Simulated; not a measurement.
# V2Bi2B2, PBE: a self-consistent calculation at fixed positions

Program: an electronic-structure code (development build), plane waves with its own PAW datasets. The cell is a known structure type with other elements put in, then strained and with its atoms displaced. It was generated, and needn't be a real material.

## Input

Lengths are in Å, energies in eV and positions fractional. Keys for the starting density, mixing and convergence are left out.

```yaml
crystal:
  lattice:
    - [3.63068, -0.037471, 0.016781]
    - [1.896717, -8.108557, 0.080128]
    - [-0.016259, 0.032005, -3.4618]
  atoms:
    - { symbol: V, position: [0.849142, 0.155055, 0.693769] }
    - { symbol: V, position: [0.08071, 0.828064, 0.203643] }
    - { symbol: Bi, position: [0.245056, 0.399825, 0.244578] }
    - { symbol: Bi, position: [0.726367, 0.598869, 0.840791] }
    - { symbol: B, position: [0.477517, 0.009779, 0.292495] }
    - { symbol: B, position: [0.522082, 0.918837, 0.760933] }
kpoints:
  mp_grid: { grid: [5, 3, 5], shift: [0.5, 0.5, 0.5] }
magnetization:
  spin_polarized: false
scf:
  occupations: { method: fermi_dirac }
  lower_state_search: "off"
hamiltonian:
  pseudopotentials: { kind: paw }
  xc: pbe
basis:
  ecutwfc: 420
```

## Result

- Free energy: -30925.4565 eV per cell, -5154.2428 eV per atom (its zero depends on the PAW datasets)
- Energy extrapolated to zero smearing: -30925.3416 eV per cell
- Valence electrons: 62
- k-points at the start of the run: 38
- Spin: not polarised

Electrons near each atom are the smooth valence density's integral over a sphere (radii in Å: V 1.40, Bi 1.40, B 1.15). The spheres may overlap, only waves up to 11 Å⁻¹ are summed, and the values aren't ionic charges.

| Atom | Electrons |
|---|---|
| V 1 | 11.75 |
| V 2 | 12.02 |
| Bi 3 | 13.06 |
| Bi 4 | 13.12 |
| B 5 | 2.74 |
| B 6 | 2.72 |

Long-wave Fourier components of the smooth valence density, as its integral over the cell times exp(-iG·r), in electrons:

| h k l | d, Å | Re | Im |
|---|---|---|---|
| 0 1 0 | 8.088 | -4.36 | 1.72 |
| 0 2 0 | 4.044 | 0.28 | 0.51 |
| 1 1 0 | 3.557 | 3.87 | 3.16 |
| 1 0 0 | 3.527 | 9.02 | 2.89 |
| 0 0 1 | 3.461 | 4.34 | -1.61 |
| 0 1 -1 | 3.203 | -8.86 | 5.79 |
| 0 1 1 | 3.162 | -0.62 | 8.74 |
| 1 2 0 | 3.040 | 16.5 | 1.73 |
| 1 -1 0 | 2.983 | 4.54 | 0.84 |
| 0 3 0 | 2.696 | -9.74 | -1.43 |
| 0 2 -1 | 2.653 | -22.7 | 0.39 |
| 0 2 1 | 2.607 | 23.7 | 1.80 |
| 1 1 -1 | 2.497 | -16.0 | -4.05 |
| 1 0 -1 | 2.476 | 20.4 | 3.21 |

This state isn't known to be the ground state.
